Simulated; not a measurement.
# Mn2K2F6, r2SCAN: a self-consistent calculation at fixed positions

Program: an electronic-structure code (development build), plane waves with its own PAW datasets. The cell is a known structure type with other elements put in, at an estimated volume. It was generated, and needn't be a real material.

## Input

Lengths are in Å, energies in eV and positions fractional. Keys for the starting density, mixing and convergence are left out.

```yaml
crystal:
  lattice:
    - [4.206481, 4.206481, 0.0]
    - [4.206481, -4.206481, 0.0]
    - [0.0, 0.0, 4.206481]
  atoms:
    - { symbol: Mn, position: [0.0, 0.0, 0.0], spin: 4.5 }
    - { symbol: Mn, position: [0.5, 0.5, 0.0], spin: -4.5 }
    - { symbol: K, position: [0.0, 0.5, 0.5], spin: 0.0 }
    - { symbol: K, position: [0.5, 0.0, 0.5], spin: 0.0 }
    - { symbol: F, position: [0.25, 0.25, 0.0], spin: 0.0 }
    - { symbol: F, position: [0.75, 0.75, 0.0], spin: 0.0 }
    - { symbol: F, position: [0.25, 0.75, 0.0], spin: 0.0 }
    - { symbol: F, position: [0.75, 0.25, 0.0], spin: 0.0 }
    - { symbol: F, position: [0.0, 0.0, 0.5], spin: 0.0 }
    - { symbol: F, position: [0.5, 0.5, 0.5], spin: 0.0 }
kpoints:
  mp_grid: { grid: [3, 3, 4], shift: [0.5, 0.5, 0.0] }
magnetization:
  spin_polarized: true
scf:
  occupations: { method: fermi_dirac }
hamiltonian:
  pseudopotentials: { kind: paw }
  xc: r2scan
basis:
  ecutwfc: 500
```

## Result

- Free energy: -15764.0428 eV per cell, -1576.4043 eV per atom (its zero depends on the PAW datasets)
- Energy extrapolated to zero smearing: -15764.0428 eV per cell
- Valence electrons: 90
- k-points at the start of the run: 9
- Spin: collinear
- Total spin moment of the cell: about 0.0 μB

Electrons near each atom are the smooth valence density's integral over a sphere (radii in Å: Mn 1.40, K 1.40, F 0.96). The spheres may overlap, only waves up to 11 Å⁻¹ are summed, and the values aren't ionic charges. The spin moments are the program's own, from other spheres that don't overlap.

| Atom | Electrons | Spin moment, μB |
|---|---|---|
| Mn 1 | 14.18 | 4.22 |
| Mn 2 | 14.18 | -4.22 |
| K 3 | 7.80 | 0.00 |
| K 4 | 7.80 | 0.00 |
| F 5 | 6.75 | 0.00 |
| F 6 | 6.75 | 0.00 |
| F 7 | 6.75 | 0.00 |
| F 8 | 6.75 | 0.00 |
| F 9 | 6.75 | 0.07 |
| F 10 | 6.75 | -0.07 |

Long-wave Fourier components of the smooth valence density, as its integral over the cell times exp(-iG·r), in electrons:

| h k l | d, Å | Re | Im |
|---|---|---|---|
| 0 0 1 | 4.207 | 23.8 | 0.00 |
| 1 1 0 | 4.207 | 23.8 | 0.00 |
| 1 -1 0 | 4.207 | 23.8 | 0.00 |
| 0 2 0 | 2.974 | 19.5 | 0.00 |
| 1 1 1 | 2.974 | 19.5 | 0.00 |
| 1 1 -1 | 2.974 | 19.5 | 0.00 |
| 1 -1 1 | 2.974 | 19.5 | 0.00 |
| 1 -1 -1 | 2.974 | 19.5 | 0.00 |
| 2 0 0 | 2.974 | 19.5 | 0.00 |
| 0 2 1 | 2.429 | -18.9 | 0.00 |
| 0 2 -1 | 2.429 | -18.9 | 0.00 |
| 2 0 1 | 2.429 | -18.9 | 0.00 |
| 2 0 -1 | 2.429 | -18.9 | 0.00 |
| 0 0 2 | 2.103 | 48.0 | 0.00 |

This state isn't known to be the ground state.
